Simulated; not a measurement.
# EuS4, a composed functional: a self-consistent calculation at fixed positions

Program: an electronic-structure code (development build), plane waves with its own PAW datasets. The system is an isolated atom, molecule or cluster in a periodic box.

## Input

Lengths are in Å, energies in eV and positions fractional. Keys for the starting density, mixing and convergence are left out.

```yaml
crystal:
  lattice:
    - [13.37371, 0.0, 0.0]
    - [0.0, 13.37371, 0.0]
    - [0.0, 0.0, 13.37371]
  atoms:
    - { symbol: Eu, position: [0.5, 0.5, 0.5] }
    - { symbol: S, position: [0.693497203, 0.5, 0.5] }
    - { symbol: S, position: [0.5, 0.693497203, 0.5] }
    - { symbol: S, position: [0.306502797, 0.5, 0.5] }
    - { symbol: S, position: [0.5, 0.306502797, 0.5] }
kpoints:
  mp_grid: { grid: [1, 1, 1], shift: [0, 0, 0] }
magnetization:
  spin_polarized: false
scf:
  occupations: { method: fermi_dirac }
hamiltonian:
  pseudopotentials: { kind: paw }
  xc: { preset: r2scan0, exx: 0.349 }
basis:
  ecutwfc: 500
```

## Result

- Free energy: -12381.9021 eV per cell, -2476.3804 eV per atom (its zero depends on the PAW datasets)
- Valence electrons: 41
- k-points at the start of the run: 1
- Spin: not polarised

Electrons near each atom are the smooth valence density's integral over a sphere (radii in Å: Eu 1.40, S 1.32). The spheres may overlap, only waves up to 11 Å⁻¹ are summed, and the values aren't ionic charges.

| Atom | Electrons |
|---|---|
| Eu 1 | 14.74 |
| S 2 | 4.94 |
| S 3 | 4.94 |
| S 4 | 4.94 |
| S 5 | 4.94 |

Long-wave Fourier components of the smooth valence density, as its integral over the cell times exp(-iG·r), in electrons:

| h k l | d, Å | Re | Im |
|---|---|---|---|
| 0 0 1 | 13.374 | -39.4 | 0.00 |
| 0 1 0 | 13.374 | -31.7 | 0.00 |
| 1 0 0 | 13.374 | -31.7 | 0.00 |
| 0 1 1 | 9.457 | 30.5 | 0.00 |
| 0 1 -1 | 9.457 | 30.5 | 0.00 |
| 1 0 1 | 9.457 | 30.5 | 0.00 |
| 1 0 -1 | 9.457 | 30.5 | 0.00 |
| 1 1 0 | 9.457 | 23.1 | 0.00 |
| 1 -1 0 | 9.457 | 23.1 | 0.00 |
| 1 1 1 | 7.721 | -22.4 | 0.00 |
| 1 1 -1 | 7.721 | -22.4 | 0.00 |
| 1 -1 1 | 7.721 | -22.4 | 0.00 |
| 1 -1 -1 | 7.721 | -22.4 | 0.00 |
| 0 0 2 | 6.687 | 34.9 | 0.00 |

This state isn't known to be the ground state.
